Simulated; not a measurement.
# Sm2N2, r2SCAN: a self-consistent calculation at fixed positions

Program: an electronic-structure code (development build), plane waves with its own PAW datasets. The cell is a known structure type with other elements put in, at an estimated volume. It was generated, and needn't be a real material.

## Input

Lengths are in Å, energies in eV and positions fractional. Keys for the starting density, mixing and convergence are left out.

```yaml
crystal:
  lattice:
    - [4.88660865, 2.44330433, 2.44330433]
    - [2.44330433, 4.88660865, 2.44330433]
    - [2.44330433, 2.44330433, 4.88660865]
  atoms:
    - { symbol: Sm, position: [0.0, 0.0, 0.0], spin: 5.0 }
    - { symbol: Sm, position: [0.5, 0.5, 0.5], spin: 5.0 }
    - { symbol: "N", position: [0.25, 0.25, 0.25] }
    - { symbol: "N", position: [0.75, 0.75, 0.75] }
kpoints:
  mp_grid: { grid: [6, 6, 6], shift: [0.0, 0.0, 0.0] }
magnetization:
  spin_polarized: true
scf:
  occupations: { method: fermi_dirac }
hamiltonian:
  pseudopotentials: { kind: paw }
  xc: r2scan
basis:
  ecutwfc: 500
```

## Result

- Free energy: -17291.4156 eV per cell, -4322.8539 eV per atom (its zero depends on the PAW datasets)
- Energy extrapolated to zero smearing: -17291.4047 eV per cell
- Valence electrons: 42
- k-points at the start of the run: 112 (the crystal's symmetry wasn't imposed)
- Spin: collinear
- Total spin moment of the cell: about 10.0 μB

Electrons near each atom are the smooth valence density's integral over a sphere (radii in Å: Sm 1.40, N 1.02). The spheres may overlap, only waves up to 11 Å⁻¹ are summed, and the values aren't ionic charges. The spin moments are the program's own, from other spheres that don't overlap.

| Atom | Electrons | Spin moment, μB |
|---|---|---|
| Sm 1 | 13.87 | 4.98 |
| Sm 2 | 13.87 | 4.98 |
| N 3 | 4.91 | -0.23 |
| N 4 | 4.91 | -0.23 |

Long-wave Fourier components of the smooth valence density, as its integral over the cell times exp(-iG·r), in electrons:

| h k l | d, Å | Re | Im |
|---|---|---|---|
| 2 2 2 | 2.821 | 9.58 | 0.00 |
| 0 1 1 | 2.821 | 9.57 | 0.00 |
| 1 0 1 | 2.821 | 9.57 | 0.00 |
| 1 1 0 | 2.821 | 9.57 | 0.00 |
| 2 1 1 | 2.443 | 19.5 | 0.00 |
| 1 1 2 | 2.443 | 19.5 | 0.00 |
| 1 2 1 | 2.443 | 19.5 | 0.00 |
| 2 2 3 | 1.881 | 0.02 | 0.00 |
| 2 3 2 | 1.881 | -0.02 | 0.00 |
| 3 2 3 | 1.728 | 10.4 | 0.00 |
| 2 3 3 | 1.728 | 10.4 | 0.00 |
| 3 3 2 | 1.728 | 10.4 | 0.00 |
| 1 0 -1 | 1.728 | 10.4 | 0.00 |
| 1 -1 0 | 1.728 | 10.4 | 0.00 |

This state isn't known to be the ground state. An open f shell has many self-consistent states, and a run often ends in a higher one.
